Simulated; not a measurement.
# Li2Co2F8, PBE +U: a self-consistent calculation at fixed positions

Program: an electronic-structure code (development build), plane waves with its own PAW datasets. The cell is strained, with displaced atoms. It was generated, and needn't be a real material.

## Input

Lengths are in Å, energies in eV and positions fractional. Keys for the starting density, mixing and convergence are left out.

```yaml
crystal:
  lattice:
    - [5.491014, -0.061031, 0.015351]
    - [-0.052225, 4.613992, -0.076948]
    - [-2.285102, -0.058058, 4.89944]
  atoms:
    - { symbol: Li, position: [0.552662, 0.463641, 0.0438], spin: 0.0 }
    - { symbol: Li, position: [0.508772, 0.985876, 0.48672], spin: 0.0 }
    - { symbol: Co, position: [0.030203, 0.998835, 0.011053], spin: 3.0 }
    - { symbol: Co, position: [0.991332, 0.494282, 0.487988], spin: -3.0 }
    - { symbol: F, position: [0.824416, 0.74764, 0.706611], spin: 0.0 }
    - { symbol: F, position: [0.180997, 0.294223, 0.829236], spin: 0.0 }
    - { symbol: F, position: [0.119295, 0.146802, 0.337696], spin: 0.0 }
    - { symbol: F, position: [0.892054, 0.676303, 0.217728], spin: 0.0 }
    - { symbol: F, position: [0.346164, 0.637115, 0.65343], spin: 0.0 }
    - { symbol: F, position: [0.663727, 0.264985, 0.862908], spin: 0.0 }
    - { symbol: F, position: [0.612406, 0.358534, 0.388067], spin: 0.0 }
    - { symbol: F, position: [0.346424, 0.820403, 0.142286], spin: 0.0 }
  symmetry: { detect: false, time_reversal: true }
kpoints:
  mp_grid: { grid: [4, 4, 4], shift: [0.0, 0.5, 0.0] }
magnetization:
  spin_polarized: true
scf:
  occupations: { method: methfessel_paxton, width: 0.0108 }
  lower_state_search: "off"
hamiltonian:
  pseudopotentials: { kind: paw }
  xc: pbe
  hubbard:
    projectors: all-electron-ortho-atomic
    sites: [{ species: Co, l: d, u_eff: 4.22 }]
total_charge: -1
basis:
  ecutwfc: 420
```

## Result

- Free energy: -17121.7128 eV per cell, -1426.8094 eV per atom (its zero depends on the PAW datasets)
- Energy extrapolated to zero smearing: -17121.7128 eV per cell
- Valence electrons: 97
- k-points at the start of the run: 32
- Spin: collinear
- Total spin moment of the cell: about 1.0 μB

Electrons near each atom are the smooth valence density's integral over a sphere (radii in Å: Li 1.40, Co 1.39, F 0.96). The spheres may overlap, only waves up to 11 Å⁻¹ are summed, and the values aren't ionic charges. The spin moments are the program's own, from other spheres that don't overlap.

| Atom | Electrons | Spin moment, μB |
|---|---|---|
| Li 1 | 4.94 | 0.00 |
| Li 2 | 3.61 | 0.00 |
| Co 3 | 17.43 | 2.43 |
| Co 4 | 17.96 | -1.67 |
| F 5 | 6.77 | -0.01 |
| F 6 | 6.74 | 0.06 |
| F 7 | 6.84 | 0.01 |
| F 8 | 6.92 | -0.01 |
| F 9 | 6.71 | 0.04 |
| F 10 | 6.75 | 0.03 |
| F 11 | 6.73 | 0.02 |
| F 12 | 6.80 | 0.07 |

Long-wave Fourier components of the smooth valence density, as its integral over the cell times exp(-iG·r), in electrons:

| h k l | d, Å | Re | Im |
|---|---|---|---|
| 1 0 0 | 4.981 | 24.2 | -2.43 |
| 0 0 1 | 4.904 | -1.00 | -1.77 |
| 0 1 0 | 4.611 | -6.79 | -0.67 |
| 1 0 -1 | 4.591 | 1.85 | 0.48 |
| 1 -1 0 | 3.443 | 3.88 | -9.97 |
| 0 1 -1 | 3.417 | 23.1 | 4.17 |
| 1 1 0 | 3.327 | 2.93 | -6.36 |
| 0 1 1 | 3.304 | 27.3 | -4.99 |
| 1 -1 -1 | 3.254 | 31.8 | -5.42 |
| 1 1 -1 | 3.253 | 34.8 | 0.34 |
| 1 0 1 | 2.932 | -0.83 | -7.23 |
| 2 0 -1 | 2.732 | -3.56 | 7.39 |
| 1 0 -2 | 2.694 | 17.9 | -3.74 |
| 1 -1 1 | 2.521 | 9.46 | -0.77 |

This state isn't known to be the ground state.
